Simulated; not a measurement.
# Al4O6, PBEsol: a self-consistent calculation at fixed positions

Program: an electronic-structure code (development build), plane waves with its own PAW datasets. The cell matches entry 5000092 of the Crystallography Open Database, at 1.014 times its volume per atom.

## Input

Lengths are in Å, energies in eV and positions fractional. Keys for the starting density, mixing and convergence are left out.

```yaml
crystal:
  lattice:
    - [2.39118243, 1.38055413, 4.35128199]
    - [-2.39118243, 1.38055413, 4.35128199]
    - [0.0, -2.76109821, 4.35128199]
  atoms:
    - { symbol: Al, position: [0.35216, 0.35216, 0.35216] }
    - { symbol: Al, position: [0.14784, 0.14784, 0.14784] }
    - { symbol: Al, position: [0.64784, 0.64784, 0.64784] }
    - { symbol: Al, position: [0.85216, 0.85216, 0.85216] }
    - { symbol: O, position: [0.5561, 0.9439, 0.25] }
    - { symbol: O, position: [0.25, 0.5561, 0.9439] }
    - { symbol: O, position: [0.9439, 0.25, 0.5561] }
    - { symbol: O, position: [0.4439, 0.0561, 0.75] }
    - { symbol: O, position: [0.75, 0.4439, 0.0561] }
    - { symbol: O, position: [0.0561, 0.75, 0.4439] }
kpoints:
  mp_grid: { grid: [5, 5, 5], shift: [0.5, 0.5, 0.5] }
magnetization:
  spin_polarized: false
scf:
  occupations: { method: gaussian, width: 0.0627 }
  lower_state_search: "off"
hamiltonian:
  pseudopotentials: { kind: paw }
  xc: pbesol
basis:
  ecutwfc: 420
```

## Result

- Free energy: -5478.8451 eV per cell, -547.8845 eV per atom (its zero depends on the PAW datasets)
- Energy extrapolated to zero smearing: -5478.8451 eV per cell
- Valence electrons: 48
- k-points at the start of the run: 19
- Spin: not polarised

Electrons near each atom are the smooth valence density's integral over a sphere (radii in Å: Al 1.40, O 0.95). The spheres may overlap, only waves up to 11 Å⁻¹ are summed, and the values aren't ionic charges.

| Atom | Electrons |
|---|---|
| Al 1 | 3.83 |
| Al 2 | 3.83 |
| Al 3 | 3.83 |
| Al 4 | 3.83 |
| O 5 | 5.88 |
| O 6 | 5.88 |
| O 7 | 5.88 |
| O 8 | 5.88 |
| O 9 | 5.88 |
| O 10 | 5.88 |

Long-wave Fourier components of the smooth valence density, as its integral over the cell times exp(-iG·r), in electrons:

| h k l | d, Å | Re | Im |
|---|---|---|---|
| 0 1 1 | 3.497 | -3.90 | 0.00 |
| 1 1 0 | 3.497 | -3.90 | 0.00 |
| 1 0 1 | 3.497 | -3.90 | 0.00 |
| 1 2 1 | 2.563 | 1.93 | 0.00 |
| 2 1 1 | 2.563 | 1.93 | 0.00 |
| 1 1 2 | 2.563 | 1.93 | 0.00 |
| 0 1 -1 | 2.391 | -10.6 | 0.00 |
| 1 -1 0 | 2.391 | -10.6 | 0.00 |
| 1 0 -1 | 2.391 | -10.6 | 0.00 |
| 2 2 2 | 2.176 | -20.5 | 0.00 |
| 1 2 0 | 2.096 | -16.5 | 0.00 |
| 0 1 2 | 2.096 | -16.5 | 0.00 |
| 0 2 1 | 2.096 | 16.5 | 0.00 |
| 1 0 2 | 2.096 | 16.5 | 0.00 |

This state isn't known to be the ground state.
